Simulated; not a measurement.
# Zn2Na2Sb2, PBE: a self-consistent calculation at fixed positions

Program: an electronic-structure code (development build), plane waves with its own PAW datasets. The cell is strained, with displaced atoms. It was generated, and needn't be a real material.

## Input

Lengths are in Å, energies in eV and positions fractional. Keys for the starting density, mixing and convergence are left out.

```yaml
crystal:
  lattice:
    - [4.40237, 0.072653, -0.026644]
    - [0.072653, 4.477967, -0.009258]
    - [-0.044947, -0.015617, 7.77689]
  atoms:
    - { symbol: Zn, position: [0.706684, 0.237569, 0.49782] }
    - { symbol: Zn, position: [0.232693, 0.779606, 0.472616] }
    - { symbol: Na, position: [0.249956, 0.272414, 0.155872] }
    - { symbol: Na, position: [0.740865, 0.758669, 0.858722] }
    - { symbol: Sb, position: [0.266612, 0.224606, 0.715753] }
    - { symbol: Sb, position: [0.758102, 0.775493, 0.278611] }
kpoints:
  mp_grid: { grid: [4, 4, 3], shift: [0.0, 0.0, 0.5] }
magnetization:
  spin_polarized: false
scf:
  occupations: { method: fermi_dirac, width: 0.0264 }
  lower_state_search: "off"
hamiltonian:
  pseudopotentials: { kind: paw }
  xc: pbe
basis:
  ecutwfc: 420
```

## Result

- Free energy: -22581.2954 eV per cell, -3763.5492 eV per atom (its zero depends on the PAW datasets)
- Energy extrapolated to zero smearing: -22581.2949 eV per cell
- Valence electrons: 72
- k-points at the start of the run: 26
- Spin: not polarised

Electrons near each atom are the smooth valence density's integral over a sphere (radii in Å: Zn 1.40, Na 1.40, Sb 1.40). The spheres may overlap, only waves up to 11 Å⁻¹ are summed, and the values aren't ionic charges.

| Atom | Electrons |
|---|---|
| Zn 1 | 11.18 |
| Zn 2 | 11.20 |
| Na 3 | 8.22 |
| Na 4 | 8.21 |
| Sb 5 | 13.19 |
| Sb 6 | 13.25 |

Long-wave Fourier components of the smooth valence density, as the integral over the cell of the density times exp(-iG·r), in electrons:

| h k l | d, Å | Re | Im |
|---|---|---|---|
| 0 0 1 | 7.776 | -17.7 | -2.60 |
| 0 1 0 | 4.476 | 5.70 | -0.08 |
| 1 0 0 | 4.400 | -2.66 | -0.26 |
| 0 0 2 | 3.888 | -5.70 | 3.14 |
| 0 1 -1 | 3.886 | -14.1 | 0.39 |
| 0 1 1 | 3.873 | 7.22 | 2.05 |
| 1 0 -1 | 3.849 | -6.39 | 3.16 |
| 1 0 1 | 3.811 | 9.10 | -1.03 |
| 1 1 0 | 3.191 | -15.2 | 4.71 |
| 1 -1 0 | 3.088 | 14.5 | -3.84 |
| 1 1 -1 | 2.963 | -23.5 | -0.60 |
| 0 1 -2 | 2.941 | 21.4 | -1.37 |
| 1 1 1 | 2.940 | -17.4 | -3.29 |
| 1 0 -2 | 2.931 | 15.7 | 0.70 |

This state isn't known to be the ground state.
